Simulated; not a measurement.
# YbB2Ru3, r2SCAN: a self-consistent calculation at fixed positions

Program: an electronic-structure code (development build), plane waves with its own PAW datasets. The cell is strained, with displaced atoms. It was generated, and needn't be a real material.

## Input

Lengths are in Å, energies in eV and positions fractional. Keys for the starting density, mixing and convergence are left out.

```yaml
crystal:
  lattice:
    - [2.728021, 4.732434, -0.000648]
    - [-2.729685, 4.733395, -0.020961]
    - [0.011184, -0.006869, 2.996524]
  atoms:
    - { symbol: Yb, position: [0.977259, 0.099899, 0.986993] }
    - { symbol: B, position: [0.321734, 0.326935, 0.940698] }
    - { symbol: B, position: [0.681022, 0.678801, 0.999279] }
    - { symbol: Ru, position: [0.485978, 0.520455, 0.476111] }
    - { symbol: Ru, position: [0.49461, 0.971481, 0.441031] }
    - { symbol: Ru, position: [0.018301, 0.519853, 0.485281] }
kpoints:
  mp_grid: { grid: [4, 4, 6], shift: [0.5, 0.5, 0.0] }
magnetization:
  spin_polarized: true
scf:
  occupations: { method: fermi_dirac, width: 0.0225 }
hamiltonian:
  pseudopotentials: { kind: paw }
  xc: r2scan
basis:
  ecutwfc: 500
```

## Result

- Free energy: -31792.6542 eV per cell, -5298.7757 eV per atom (its zero depends on the PAW datasets)
- Energy extrapolated to zero smearing: -31792.6502 eV per cell
- Valence electrons: 78
- k-points at the start of the run: 48
- Spin: collinear
- Total spin moment of the cell: about 0.6 μB

Electrons near each atom are the smooth valence density's integral over a sphere (radii in Å: Yb 1.40, B 1.15, Ru 1.40). The spheres may overlap, only waves up to 11 Å⁻¹ are summed, and the values aren't ionic charges. The spin moments are the program's own, from other spheres that don't overlap.

| Atom | Electrons | Spin moment, μB |
|---|---|---|
| Yb 1 | 22.22 | 0.50 |
| B 2 | 3.22 | 0.00 |
| B 3 | 3.40 | 0.00 |
| Ru 4 | 15.53 | 0.03 |
| Ru 5 | 15.73 | 0.01 |
| Ru 6 | 15.74 | 0.01 |

Long-wave Fourier components of the smooth valence density, as its integral over the cell times exp(-iG·r), in electrons:

| h k l | d, Å | Re | Im |
|---|---|---|---|
| 1 1 0 | 4.733 | 2.83 | -9.53 |
| 0 1 0 | 4.729 | 1.37 | -6.25 |
| 1 0 0 | 4.727 | 5.07 | -0.16 |
| 0 0 1 | 2.996 | -9.10 | -3.99 |
| 1 2 0 | 2.732 | 0.37 | -19.0 |
| 2 1 0 | 2.731 | 8.13 | -0.45 |
| 1 -1 0 | 2.729 | 4.30 | 13.9 |
| 0 1 -1 | 2.541 | 17.6 | -11.7 |
| 1 1 -1 | 2.537 | 19.2 | -10.0 |
| 1 0 1 | 2.536 | 21.0 | 8.50 |
| 1 1 1 | 2.526 | 18.6 | -3.58 |
| 1 0 -1 | 2.526 | 21.1 | -0.38 |
| 0 1 1 | 2.521 | 21.2 | -12.0 |
| 2 2 0 | 2.366 | 28.1 | -12.3 |

This state isn't known to be the ground state.
